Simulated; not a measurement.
# BiLuO2, a composed functional: a self-consistent calculation at fixed positions

Program: an electronic-structure code (development build), plane waves with its own PAW datasets. The cell is a known structure type with other elements put in, at an estimated volume. It was generated, and needn't be a real material.

## Input

Lengths are in Å, energies in eV and positions fractional. Keys for the starting density, mixing and convergence are left out.

```yaml
crystal:
  lattice:
    - [3.231812, 0.0, 0.0]
    - [-1.615906, 2.798835, 0.0]
    - [0.0, -1.865887, 6.067566]
  atoms:
    - { symbol: Bi, position: [0.0, 0.0, 0.0] }
    - { symbol: Lu, position: [0.5, 0.0, 0.5] }
    - { symbol: O, position: [0.223, 0.446, 0.669] }
    - { symbol: O, position: [0.777, 0.554, 0.331] }
kpoints:
  mp_grid: { grid: [6, 7, 3], shift: [0.5, 0.0, 0.0] }
magnetization:
  spin_polarized: false
scf:
  occupations: { method: fermi_dirac, width: 0.0196 }
  lower_state_search: "off"
hamiltonian:
  pseudopotentials: { kind: paw }
  xc: { exchange: { b88: 0.36, pbe: 0.64 }, correlation: pbe }
basis:
  ecutwfc: 420
```

## Result

- Free energy: -28295.6301 eV per cell, -7073.9075 eV per atom (its zero depends on the PAW datasets)
- Energy extrapolated to zero smearing: -28295.6293 eV per cell
- Valence electrons: 52
- k-points at the start of the run: 63
- Spin: not polarised

Electrons near each atom are the smooth valence density's integral over a sphere (radii in Å: Bi 1.40, Lu 1.40, O 0.95). The spheres may overlap, only waves up to 11 Å⁻¹ are summed, and the values aren't ionic charges.

| Atom | Electrons |
|---|---|
| Bi 1 | 12.77 |
| Lu 2 | 23.62 |
| O 3 | 5.79 |
| O 4 | 5.79 |

Long-wave Fourier components of the smooth valence density, as its integral over the cell times exp(-iG·r), in electrons:

| h k l | d, Å | Re | Im |
|---|---|---|---|
| 0 0 1 | 6.068 | -15.4 | 0.00 |
| 0 0 2 | 3.034 | 20.8 | 0.00 |
| 0 1 -1 | 2.766 | -7.87 | 0.00 |
| 1 0 0 | 2.766 | -7.87 | 0.00 |
| 1 -1 0 | 2.766 | -7.88 | 0.00 |
| 0 1 0 | 2.675 | 15.0 | 0.00 |
| 1 0 -1 | 2.675 | 15.0 | 0.00 |
| 1 -1 1 | 2.675 | 15.0 | 0.00 |
| 0 1 -2 | 2.384 | 26.5 | 0.00 |
| 1 0 1 | 2.384 | 26.5 | 0.00 |
| 1 -1 -1 | 2.384 | 26.5 | 0.00 |
| 0 1 1 | 2.219 | -3.36 | 0.00 |
| 1 0 -2 | 2.219 | -3.36 | 0.00 |
| 1 -1 2 | 2.219 | -3.38 | 0.00 |

This state isn't known to be the ground state.
